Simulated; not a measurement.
# O2BLi, HSE06: a self-consistent calculation at fixed positions

Program: an electronic-structure code (development build), plane waves with its own PAW datasets. The cell is a known structure type with other elements put in, then strained and with its atoms displaced. It was generated, and needn't be a real material.

## Input

Lengths are in Å, energies in eV and positions fractional. Keys for the starting density, mixing and convergence are left out.

```yaml
crystal:
  lattice:
    - [2.618338, -0.010983, 0.006135]
    - [-1.31868, 2.302318, 0.003302]
    - [-1.302179, 0.783281, 4.379595]
  atoms:
    - { symbol: O, position: [0.215377, 0.746929, 0.693196] }
    - { symbol: O, position: [0.916878, 0.361965, 0.303219] }
    - { symbol: B, position: [0.627953, 0.578996, 0.495188] }
    - { symbol: Li, position: [0.050579, 0.996469, 0.05093] }
kpoints:
  mp_grid: { grid: [5, 5, 3], shift: [0, 0, 0] }
magnetization:
  spin_polarized: false
scf:
  occupations: { method: fermi_dirac }
hamiltonian:
  pseudopotentials: { kind: paw }
  xc: hse06
basis:
  ecutwfc: 420
```

## Result

The hybrid ran on the mesh above. Its free energy and density were then corrected to a 8×8×4 mesh, by adding the change that a PBE run showed between the two meshes.

- Free energy: -1496.0361 eV per cell, -374.0090 eV per atom (its zero depends on the PAW datasets)
- Valence electrons: 18
- k-points at the start of the run: 38
- Spin: not polarised

Electrons near each atom are the smooth valence density's integral over a sphere (radii in Å: O 0.95, B 1.15, Li 1.40). The spheres may overlap, only waves up to 11 Å⁻¹ are summed, and the values aren't ionic charges.

| Atom | Electrons |
|---|---|
| O 1 | 5.91 |
| O 2 | 5.91 |
| B 3 | 3.59 |
| Li 4 | 4.47 |

Long-wave Fourier components of the smooth valence density, as the integral over the cell of the density times exp(-iG·r), in electrons:

| h k l | d, Å | Re | Im |
|---|---|---|---|
| 0 0 1 | 4.380 | -3.20 | -0.75 |
| 0 1 0 | 2.260 | -1.31 | 1.19 |
| 1 -1 -1 | 2.249 | 1.57 | 0.12 |
| 1 0 0 | 2.236 | 5.04 | -1.78 |
| 0 0 2 | 2.190 | -3.51 | -1.07 |
| 0 1 1 | 2.172 | -2.94 | 0.97 |
| 1 -1 0 | 2.157 | -4.58 | -0.25 |
| 1 0 -1 | 2.138 | -4.00 | 2.30 |
| 0 1 -1 | 1.877 | 6.82 | -1.63 |
| 1 -1 -2 | 1.874 | 6.72 | -0.19 |
| 1 0 1 | 1.872 | 4.25 | -2.32 |
| 0 1 2 | 1.734 | 5.02 | -2.02 |
| 1 -1 1 | 1.725 | 3.71 | -0.91 |
| 1 0 -2 | 1.711 | 1.40 | 0.50 |

This state isn't known to be the ground state.
